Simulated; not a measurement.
# O3PbTi, PBE +U: a self-consistent calculation at fixed positions

Program: an electronic-structure code (development build), plane waves with its own PAW datasets. The cell is strained, with displaced atoms. It was generated, and needn't be a real material.

## Input

Lengths are in Å, energies in eV and positions fractional. Keys for the starting density, mixing and convergence are left out.

```yaml
crystal:
  lattice:
    - [3.91676763, -0.04839631, -0.00876064]
    - [-0.04839631, 4.10901047, -0.02144853]
    - [-0.0092788, -0.02271712, 4.3279315]
  atoms:
    - { symbol: O, position: [0.45529584, 0.04483635, 0.62336273] }
    - { symbol: O, position: [0.00375562, 0.52226823, 0.57656209] }
    - { symbol: O, position: [0.5036199, 0.47373534, 0.1507874] }
    - { symbol: Pb, position: [0.98317841, 0.98640392, 0.99789962] }
    - { symbol: Ti, position: [0.5141968, 0.49703496, 0.53946531] }
kpoints:
  mp_grid: { grid: [5, 5, 4], shift: [0.5, 0.0, 0.5] }
magnetization:
  spin_polarized: true
scf:
  occupations: { method: fermi_dirac }
hamiltonian:
  pseudopotentials: { kind: paw }
  xc: pbe
  hubbard:
    projectors: all-electron-ortho-atomic
    sites: [{ species: Ti, l: d, u: 1.83, j: 0.71 }]
    double_counting: amf
basis:
  ecutwfc: 420
```

## Result

- Free energy: -16111.9390 eV per cell, -3222.3878 eV per atom (its zero depends on the PAW datasets)
- Energy extrapolated to zero smearing: -16111.9390 eV per cell
- Valence electrons: 44
- k-points at the start of the run: 50
- Spin: collinear, with every site's spin moment under 0.01 μB

Electrons near each atom are the smooth valence density's integral over a sphere (radii in Å: O 0.95, Pb 1.40, Ti 1.40). The spheres may overlap, only waves up to 11 Å⁻¹ are summed, and the values aren't ionic charges.

| Atom | Electrons |
|---|---|
| O 1 | 5.65 |
| O 2 | 5.68 |
| O 3 | 5.72 |
| Pb 4 | 11.76 |
| Ti 5 | 12.23 |

Eigenvalues of the Hubbard occupation matrices (spin up; spin down):

- Ti 5 3d: 0.17 0.21 0.22 0.28 0.31; 0.17 0.21 0.22 0.28 0.31

Long-wave Fourier components of the smooth valence density, as the integral over the cell of the density times exp(-iG·r), in electrons:

| h k l | d, Å | Re | Im |
|---|---|---|---|
| 0 0 1 | 4.328 | -4.28 | 4.15 |
| 0 1 0 | 4.108 | -4.50 | -0.96 |
| 1 0 0 | 3.916 | -4.17 | 0.32 |
| 0 1 -1 | 2.995 | 12.6 | -2.24 |
| 0 1 1 | 2.964 | 12.6 | 3.57 |
| 1 0 -1 | 2.910 | 9.66 | 0.14 |
| 1 0 1 | 2.897 | 11.3 | 2.23 |
| 1 -1 0 | 2.869 | 10.2 | -4.31 |
| 1 1 0 | 2.801 | 9.27 | 2.19 |
| 1 -1 1 | 2.396 | 8.96 | -3.33 |
| 1 -1 -1 | 2.387 | 6.48 | 7.64 |
| 1 1 -1 | 2.363 | 7.65 | 7.06 |
| 1 1 1 | 2.340 | 7.98 | -4.54 |
| 0 0 2 | 2.164 | 10.4 | -11.7 |

This state isn't known to be the ground state.
